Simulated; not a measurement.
# NaScSe2, PBE0: a self-consistent calculation at fixed positions

Program: an electronic-structure code (development build), plane waves with its own PAW datasets. The cell is strained, with displaced atoms. It was generated, and needn't be a real material.

## Input

Lengths are in Å, energies in eV and positions fractional. Keys for the starting density, mixing and convergence are left out.

```yaml
crystal:
  lattice:
    - [1.87921, 3.302328, -0.060576]
    - [-1.919086, 3.325351, -0.017163]
    - [-0.063171, -2.288274, 6.805019]
  atoms:
    - { symbol: Na, position: [0.002815, 0.016507, 0.963944] }
    - { symbol: Sc, position: [0.560081, 0.504884, 0.507733] }
    - { symbol: Se, position: [0.2107, 0.244645, 0.706916] }
    - { symbol: Se, position: [0.751355, 0.811419, 0.262556] }
kpoints:
  mp_grid: { grid: [3, 3, 2], shift: [0, 0, 0] }
magnetization:
  spin_polarized: false
scf:
  occupations: { method: fermi_dirac }
hamiltonian:
  pseudopotentials: { kind: paw }
  xc: pbe0
basis:
  ecutwfc: 420
```

## Result

The hybrid ran on the mesh above. Its free energy and density were then corrected to a 6×6×3 mesh, by adding the change that a PBE run showed between the two meshes.

- Free energy: -14570.1309 eV per cell, -3642.5327 eV per atom (its zero depends on the PAW datasets)
- Valence electrons: 52
- k-points at the start of the run: 10
- Spin: not polarised

Electrons near each atom are the smooth valence density's integral over a sphere (radii in Å: Na 1.40, Sc 1.40, Se 1.40). The spheres may overlap, only waves up to 11 Å⁻¹ are summed, and the values aren't ionic charges.

| Atom | Electrons |
|---|---|
| Na 1 | 8.34 |
| Sc 2 | 9.63 |
| Se 3 | 15.38 |
| Se 4 | 15.16 |

Long-wave Fourier components of the smooth valence density, as its integral over the cell times exp(-iG·r), in electrons:

| h k l | d, Å | Re | Im |
|---|---|---|---|
| 0 0 1 | 6.776 | -6.57 | 1.74 |
| 0 0 2 | 3.388 | -8.70 | -1.82 |
| 1 1 -1 | 3.282 | -3.52 | 0.62 |
| 0 1 0 | 3.274 | 4.92 | -1.39 |
| 1 0 0 | 3.219 | 3.65 | 2.65 |
| 1 0 -1 | 3.148 | -9.86 | -4.33 |
| 0 1 -1 | 3.142 | -8.85 | 4.00 |
| 1 1 0 | 3.128 | -8.56 | -2.21 |
| 1 1 -2 | 2.806 | 31.3 | -10.5 |
| 0 1 1 | 2.786 | 31.5 | -1.20 |
| 1 0 1 | 2.716 | 30.4 | 3.15 |
| 1 0 -2 | 2.592 | 4.64 | -1.56 |
| 0 1 -2 | 2.558 | 2.45 | -4.62 |
| 1 1 1 | 2.539 | 10.9 | 3.38 |

This state isn't known to be the ground state.
